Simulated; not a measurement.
# Fe2F6, a composed functional: a self-consistent calculation at fixed positions

Program: an electronic-structure code (development build), plane waves with its own PAW datasets. The cell is a known structure type with other elements put in, at an estimated volume. It was generated, and needn't be a real material.

## Input

Lengths are in Å, energies in eV and positions fractional. Keys for the starting density, mixing and convergence are left out.

```yaml
crystal:
  lattice:
    - [2.231972, -1.582073, -4.017607]
    - [0.0, 2.735816, -4.017607]
    - [3.060624, 1.582073, 4.017607]
  atoms:
    - { symbol: Fe, position: [0.0, 0.0, 0.0], spin: 4.0 }
    - { symbol: Fe, position: [0.5, 0.5, 0.5], spin: 4.0 }
    - { symbol: F, position: [0.9, 0.6, 0.75], spin: 0.0 }
    - { symbol: F, position: [0.25, 0.9, 0.75], spin: 0.0 }
    - { symbol: F, position: [0.6, 0.25, 0.75], spin: 0.0 }
    - { symbol: F, position: [0.1, 0.4, 0.25], spin: 0.0 }
    - { symbol: F, position: [0.75, 0.1, 0.25], spin: 0.0 }
    - { symbol: F, position: [0.4, 0.75, 0.25], spin: 0.0 }
kpoints:
  mp_grid: { grid: [5, 5, 4], shift: [0.5, 0.5, 0.0] }
magnetization:
  spin_polarized: true
scf:
  occupations: { method: fermi_dirac }
hamiltonian:
  pseudopotentials: { kind: paw }
  xc: { exchange: r2scan, correlation: pbesol }
basis:
  ecutwfc: 500
```

## Result

- Free energy: -13851.4913 eV per cell, -1731.4364 eV per atom (its zero depends on the PAW datasets)
- Energy extrapolated to zero smearing: -13851.4913 eV per cell
- Valence electrons: 74
- k-points at the start of the run: 51 (the crystal's symmetry wasn't imposed)
- Spin: collinear
- Total spin moment of the cell: about 0.0 μB

Electrons near each atom are the smooth valence density's integral over a sphere (radii in Å: Fe 1.40, F 0.96). The spheres may overlap, only waves up to 11 Å⁻¹ are summed, and the values aren't ionic charges. The spin moments are the program's own, from other spheres that don't overlap.

| Atom | Electrons | Spin moment, μB |
|---|---|---|
| Fe 1 | 15.87 | -4.03 |
| Fe 2 | 15.87 | 4.03 |
| F 3 | 6.78 | 0.00 |
| F 4 | 6.78 | 0.00 |
| F 5 | 6.78 | 0.00 |
| F 6 | 6.78 | 0.00 |
| F 7 | 6.78 | 0.00 |
| F 8 | 6.78 | 0.00 |

Long-wave Fourier components of the smooth valence density, as its integral over the cell times exp(-iG·r), in electrons:

| h k l | d, Å | Re | Im |
|---|---|---|---|
| 0 1 -1 | 3.569 | 26.0 | 0.00 |
| 1 1 0 | 3.569 | 26.0 | 0.00 |
| 1 0 -1 | 3.569 | 26.0 | 0.00 |
| 0 1 1 | 2.629 | 18.7 | 0.00 |
| 1 0 1 | 2.629 | 18.7 | 0.00 |
| 1 1 -2 | 2.629 | 18.7 | 0.00 |
| 1 -1 0 | 2.430 | 5.28 | 0.00 |
| 1 2 -1 | 2.430 | 5.28 | 0.00 |
| 2 1 -1 | 2.430 | 5.28 | 0.00 |
| 0 0 2 | 2.244 | -8.54 | 0.00 |
| 1 2 0 | 2.137 | 22.1 | 0.00 |
| 1 -1 -1 | 2.137 | -22.1 | 0.00 |
| 1 -1 1 | 2.137 | 22.1 | 0.00 |
| 1 2 -2 | 2.137 | -22.1 | 0.00 |

This state isn't known to be the ground state.
